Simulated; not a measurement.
# Co2Si2La, r2SCAN: a self-consistent calculation at fixed positions

Program: an electronic-structure code (development build), plane waves with its own PAW datasets. The cell is a known structure type with other elements put in, at an estimated volume. It was generated, and needn't be a real material.

## Input

Lengths are in Å, energies in eV and positions fractional. Keys for the starting density, mixing and convergence are left out.

```yaml
crystal:
  lattice:
    - [0.0, 4.146867, 0.0]
    - [4.146867, 0.0, 0.0]
    - [2.073434, 2.073434, -4.818958]
  atoms:
    - { symbol: Co, position: [0.75, 0.25, 0.5] }
    - { symbol: Co, position: [0.25, 0.75, 0.5] }
    - { symbol: Si, position: [0.375, 0.375, 0.25] }
    - { symbol: Si, position: [0.625, 0.625, 0.75] }
    - { symbol: La, position: [0.0, 0.0, 0.0] }
kpoints:
  mp_grid: { grid: [5, 5, 4], shift: [0.0, 0.0, 0.5] }
magnetization:
  spin_polarized: false
scf:
  occupations: { method: fermi_dirac, width: 0.1053 }
  lower_state_search: "off"
hamiltonian:
  pseudopotentials: { kind: paw }
  xc: r2scan
basis:
  ecutwfc: 500
```

## Result

- Free energy: -17808.7533 eV per cell, -3561.7507 eV per atom (its zero depends on the PAW datasets)
- Energy extrapolated to zero smearing: -17808.6791 eV per cell
- Valence electrons: 53
- k-points at the start of the run: 30
- Spin: not polarised

Electrons near each atom are the smooth valence density's integral over a sphere (radii in Å: Co 1.39, Si 1.40, La 1.40). The spheres may overlap, only waves up to 11 Å⁻¹ are summed, and the values aren't ionic charges.

| Atom | Electrons |
|---|---|
| Co 1 | 16.83 |
| Co 2 | 16.83 |
| Si 3 | 3.66 |
| Si 4 | 3.66 |
| La 5 | 8.31 |

Long-wave Fourier components of the smooth valence density, as its integral over the cell times exp(-iG·r), in electrons:

| h k l | d, Å | Re | Im |
|---|---|---|---|
| 0 0 1 | 4.819 | -22.9 | 0.00 |
| 0 1 0 | 3.809 | 3.05 | 0.00 |
| 0 1 1 | 3.809 | 3.05 | 0.00 |
| 1 0 0 | 3.809 | 3.05 | 0.00 |
| 1 0 1 | 3.809 | 3.05 | 0.00 |
| 1 1 1 | 2.932 | -19.2 | 0.00 |
| 1 -1 0 | 2.932 | -19.2 | 0.00 |
| 0 1 2 | 2.540 | 3.66 | 0.00 |
| 0 1 -1 | 2.540 | 3.66 | 0.00 |
| 1 0 2 | 2.540 | 3.66 | 0.00 |
| 1 0 -1 | 2.540 | 3.66 | 0.00 |
| 1 1 0 | 2.505 | 25.4 | 0.00 |
| 1 -1 1 | 2.505 | 25.4 | 0.00 |
| 1 -1 -1 | 2.505 | 25.4 | 0.00 |

This state isn't known to be the ground state.
